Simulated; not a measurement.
# YS, r2SCAN: a self-consistent calculation at fixed positions

Program: an electronic-structure code (development build), plane waves with its own PAW datasets. The cell is a known structure type with other elements put in, then strained and with its atoms displaced. It was generated, and needn't be a real material.

## Input

Lengths are in Å, energies in eV and positions fractional. Keys for the starting density, mixing and convergence are left out.

```yaml
crystal:
  lattice:
    - [0.00335, 2.628332, 2.65196]
    - [2.685517, -0.048876, 2.704186]
    - [2.651174, 2.646214, -0.014532]
  atoms:
    - { symbol: "Y", position: [0.970938, 0.993574, 0.014426] }
    - { symbol: S, position: [0.509782, 0.48662, 0.460359] }
kpoints:
  mp_grid: { grid: [6, 6, 6], shift: [0.5, 0.0, 0.5] }
magnetization:
  spin_polarized: false
scf:
  occupations: { method: fermi_dirac }
  lower_state_search: "off"
hamiltonian:
  pseudopotentials: { kind: paw }
  xc: r2scan
basis:
  ecutwfc: 500
```

## Result

- Free energy: -4769.7587 eV per cell, -2384.8794 eV per atom (its zero depends on the PAW datasets)
- Energy extrapolated to zero smearing: -4769.7432 eV per cell
- Valence electrons: 17
- k-points at the start of the run: 108
- Spin: not polarised

Electrons near each atom are the smooth valence density's integral over a sphere (radii in Å: Y 1.40, S 1.32). The spheres may overlap, only waves up to 11 Å⁻¹ are summed, and the values aren't ionic charges.

| Atom | Electrons |
|---|---|
| Y 1 | 9.11 |
| S 2 | 5.69 |

Long-wave Fourier components of the smooth valence density, as its integral over the cell times exp(-iG·r), in electrons:

| h k l | d, Å | Re | Im |
|---|---|---|---|
| 0 1 0 | 3.136 | 2.66 | -0.02 |
| 0 0 1 | 3.083 | 2.70 | -1.21 |
| 1 1 1 | 3.061 | 2.68 | -0.05 |
| 1 0 0 | 3.056 | 2.53 | 1.17 |
| 1 1 0 | 2.684 | 6.65 | 1.07 |
| 0 1 1 | 2.666 | 6.55 | 0.47 |
| 1 0 1 | 2.661 | 6.59 | 0.81 |
| 0 1 -1 | 1.914 | 3.18 | 0.22 |
| 1 2 1 | 1.905 | 3.07 | 0.66 |
| 1 -1 0 | 1.894 | 3.06 | 0.25 |
| 1 0 -1 | 1.879 | 2.91 | 0.46 |
| 1 1 2 | 1.873 | 2.92 | 0.40 |
| 2 1 1 | 1.867 | 2.85 | 0.86 |
| 1 2 0 | 1.636 | 1.54 | 0.42 |

This state isn't known to be the ground state.
